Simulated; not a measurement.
# Br4Be2, PBE: a self-consistent calculation at fixed positions

Program: an electronic-structure code (development build), plane waves with its own PAW datasets. The cell is strained, with displaced atoms. It was generated, and needn't be a real material.

## Input

Lengths are in Å, energies in eV and positions fractional. Keys for the starting density, mixing and convergence are left out.

```yaml
crystal:
  lattice:
    - [-0.006921, 0.031679, 5.576171]
    - [5.715981, -0.003554, -0.006953]
    - [2.85813, 5.203818, -2.761829]
  atoms:
    - { symbol: Br, position: [0.126545, 0.068144, 0.269053] }
    - { symbol: Br, position: [0.921754, 0.876848, 0.800586] }
    - { symbol: Br, position: [0.387647, 0.356958, 0.768838] }
    - { symbol: Br, position: [0.635871, 0.65149, 0.232509] }
    - { symbol: Be, position: [0.237125, 0.007519, 0.015243] }
    - { symbol: Be, position: [0.71808, 0.986525, 0.979293] }
kpoints:
  mp_grid: { grid: [4, 4, 4], shift: [0.0, 0.5, 0.0] }
magnetization:
  spin_polarized: false
scf:
  occupations: { method: fermi_dirac }
  lower_state_search: "off"
hamiltonian:
  pseudopotentials: { kind: paw }
  xc: pbe
basis:
  ecutwfc: 420
```

## Result

- Free energy: -11323.9671 eV per cell, -1887.3278 eV per atom (its zero depends on the PAW datasets)
- Energy extrapolated to zero smearing: -11323.9671 eV per cell
- Valence electrons: 32
- k-points at the start of the run: 32
- Spin: not polarised

Electrons near each atom are the smooth valence density's integral over a sphere (radii in Å: Br 1.40, Be 1.31). The spheres may overlap, only waves up to 11 Å⁻¹ are summed, and the values aren't ionic charges.

| Atom | Electrons |
|---|---|
| Br 1 | 6.12 |
| Br 2 | 6.18 |
| Br 3 | 6.09 |
| Br 4 | 6.13 |
| Be 5 | 2.00 |
| Be 6 | 2.01 |

Long-wave Fourier components of the smooth valence density, as its integral over the cell times exp(-iG·r), in electrons:

| h k l | d, Å | Re | Im |
|---|---|---|---|
| 0 0 1 | 5.221 | 4.64 | -0.30 |
| 0 1 0 | 5.017 | 4.42 | 1.63 |
| 0 1 1 | 5.011 | 4.77 | 0.06 |
| 1 0 0 | 4.942 | 0.70 | -0.73 |
| 1 0 -1 | 4.896 | -0.92 | 1.05 |
| 1 -1 -1 | 3.996 | 1.15 | -0.10 |
| 1 1 0 | 3.986 | 1.35 | 0.14 |
| 1 -1 0 | 3.187 | 12.3 | -2.31 |
| 1 1 1 | 3.180 | -12.1 | 1.76 |
| 1 -1 -2 | 3.160 | -12.0 | -0.39 |
| 1 1 -1 | 3.158 | 11.9 | 0.81 |
| 0 1 -1 | 2.975 | -0.75 | 1.50 |
| 0 1 2 | 2.971 | 0.03 | 1.31 |
| 1 0 1 | 2.968 | 0.57 | 0.75 |

This state isn't known to be the ground state.
